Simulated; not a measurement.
# CeBi2In, a composed functional: a self-consistent calculation at fixed positions

Program: an electronic-structure code (development build), plane waves with its own PAW datasets. The cell is a known structure type with other elements put in, then strained and with its atoms displaced. It was generated, and needn't be a real material.

## Input

Lengths are in Å, energies in eV and positions fractional. Keys for the starting density, mixing and convergence are left out.

```yaml
crystal:
  lattice:
    - [-0.017468, 3.957518, 3.944872]
    - [3.921221, -0.003095, 3.930499]
    - [3.908983, 3.930906, 0.009144]
  atoms:
    - { symbol: Ce, position: [0.960831, 0.017253, 0.992527] }
    - { symbol: Bi, position: [0.25174, 0.254094, 0.200909] }
    - { symbol: Bi, position: [0.701567, 0.834644, 0.740152] }
    - { symbol: In, position: [0.440435, 0.536039, 0.45379] }
kpoints:
  mp_grid: { grid: [4, 4, 4], shift: [0.5, 0.0, 0.5] }
magnetization:
  spin_polarized: false
scf:
  occupations: { method: fermi_dirac }
  lower_state_search: "off"
hamiltonian:
  pseudopotentials: { kind: paw }
  xc: { exchange: slater, correlation: lda }
basis:
  ecutwfc: 420
```

## Result

- Free energy: -36027.2541 eV per cell, -9006.8135 eV per atom (its zero depends on the PAW datasets)
- Energy extrapolated to zero smearing: -36027.1196 eV per cell
- Valence electrons: 55
- k-points at the start of the run: 32
- Spin: not polarised

Electrons near each atom are the smooth valence density's integral over a sphere (radii in Å: Ce 1.40, Bi 1.40, In 1.40). The spheres may overlap, only waves up to 11 Å⁻¹ are summed, and the values aren't ionic charges.

| Atom | Electrons |
|---|---|
| Ce 1 | 9.31 |
| Bi 2 | 12.91 |
| Bi 3 | 12.92 |
| In 4 | 11.39 |

Long-wave Fourier components of the smooth valence density, as its integral over the cell times exp(-iG·r), in electrons:

| h k l | d, Å | Re | Im |
|---|---|---|---|
| 1 0 0 | 4.565 | -5.40 | -2.29 |
| 0 1 0 | 4.543 | 3.16 | -0.08 |
| 1 1 1 | 4.538 | -6.41 | -3.06 |
| 0 0 1 | 4.524 | 0.67 | -2.01 |
| 1 0 1 | 3.946 | -5.56 | 0.99 |
| 1 1 0 | 3.933 | -4.32 | 4.95 |
| 0 1 1 | 3.924 | -2.96 | 1.94 |
| 2 1 1 | 2.794 | 22.6 | 9.63 |
| 1 -1 0 | 2.793 | 21.8 | 10.9 |
| 1 0 -1 | 2.780 | 24.8 | 0.86 |
| 0 1 -1 | 2.777 | 23.0 | -10.5 |
| 1 2 1 | 2.776 | 23.4 | -1.09 |
| 1 1 2 | 2.772 | 22.2 | 8.77 |
| 2 0 1 | 2.386 | 1.37 | -2.71 |

This state isn't known to be the ground state.
